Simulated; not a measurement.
# Cd2Pd6O8, a composed functional: a self-consistent calculation at fixed positions

Program: an electronic-structure code (development build), plane waves with its own PAW datasets. The cell is strained, with displaced atoms. It was generated, and needn't be a real material.

## Input

Lengths are in Å, energies in eV and positions fractional. Keys for the starting density, mixing and convergence are left out.

```yaml
crystal:
  lattice:
    - [5.739516, -0.02464, -0.028434]
    - [-0.02464, 5.708591, 0.015101]
    - [-0.028434, 0.015101, 5.66917]
  atoms:
    - { symbol: Cd, position: [0.989404, 0.009758, 0.023711] }
    - { symbol: Cd, position: [0.486409, 0.522001, 0.447812] }
    - { symbol: Pd, position: [0.276336, 0.00779, 0.52132] }
    - { symbol: Pd, position: [0.466364, 0.740123, 0.001476] }
    - { symbol: Pd, position: [0.737412, 0.006918, 0.53595] }
    - { symbol: Pd, position: [0.480694, 0.256066, 0.997616] }
    - { symbol: Pd, position: [0.012412, 0.522135, 0.768905] }
    - { symbol: Pd, position: [0.965796, 0.475482, 0.24115] }
    - { symbol: O, position: [0.233644, 0.293976, 0.239596] }
    - { symbol: O, position: [0.228415, 0.748218, 0.749816] }
    - { symbol: O, position: [0.715378, 0.733531, 0.246549] }
    - { symbol: O, position: [0.72976, 0.239631, 0.736661] }
    - { symbol: O, position: [0.751932, 0.735155, 0.745042] }
    - { symbol: O, position: [0.739092, 0.254657, 0.27332] }
    - { symbol: O, position: [0.244039, 0.253218, 0.728577] }
    - { symbol: O, position: [0.219907, 0.730637, 0.22843] }
kpoints:
  mp_grid: { grid: [3, 3, 3], shift: [0.5, 0.0, 0.5] }
magnetization:
  spin_polarized: false
scf:
  occupations: { method: methfessel_paxton, width: 0.1316 }
  lower_state_search: "off"
hamiltonian:
  pseudopotentials: { kind: paw }
  xc: { exchange: { rpw86: 0.89, pbe: 0.11 }, correlation: lyp }
basis:
  ecutwfc: 420
```

## Result

- Free energy: -63216.5615 eV per cell, -3951.0351 eV per atom (its zero depends on the PAW datasets)
- Energy extrapolated to zero smearing: -63216.5612 eV per cell
- Valence electrons: 196
- k-points at the start of the run: 14
- Spin: not polarised

Electrons near each atom are the smooth valence density's integral over a sphere (radii in Å: Cd 1.40, Pd 1.40, O 0.95). The spheres may overlap, only waves up to 11 Å⁻¹ are summed, and the values aren't ionic charges.

| Atom | Electrons |
|---|---|
| Cd 1 | 18.57 |
| Cd 2 | 18.81 |
| Pd 3 | 17.67 |
| Pd 4 | 17.78 |
| Pd 5 | 18.03 |
| Pd 6 | 17.55 |
| Pd 7 | 17.94 |
| Pd 8 | 18.14 |
| O 9 | 5.77 |
| O 10 | 5.85 |
| O 11 | 5.72 |
| O 12 | 5.78 |
| O 13 | 5.71 |
| O 14 | 5.80 |
| O 15 | 5.76 |
| O 16 | 5.72 |

Long-wave Fourier components of the smooth valence density, as its integral over the cell times exp(-iG·r), in electrons:

| h k l | d, Å | Re | Im |
|---|---|---|---|
| 1 0 0 | 5.739 | -3.42 | -3.23 |
| 0 1 0 | 5.708 | -4.38 | -0.21 |
| 0 0 1 | 5.669 | 3.01 | -2.62 |
| 1 -1 0 | 4.065 | -0.33 | 4.19 |
| 1 0 -1 | 4.053 | 6.48 | -6.24 |
| 0 1 1 | 4.033 | -3.78 | 10.5 |
| 1 1 0 | 4.030 | 3.93 | 0.22 |
| 1 0 1 | 4.013 | 11.2 | -1.11 |
| 0 1 -1 | 4.012 | 1.77 | -9.48 |
| 1 -1 -1 | 3.320 | -1.34 | 5.84 |
| 1 1 -1 | 3.290 | 12.7 | 9.11 |
| 1 -1 1 | 3.287 | 4.79 | -7.68 |
| 1 1 1 | 3.280 | -5.12 | -6.37 |
| 2 0 0 | 2.870 | 13.5 | 8.68 |

This state isn't known to be the ground state.
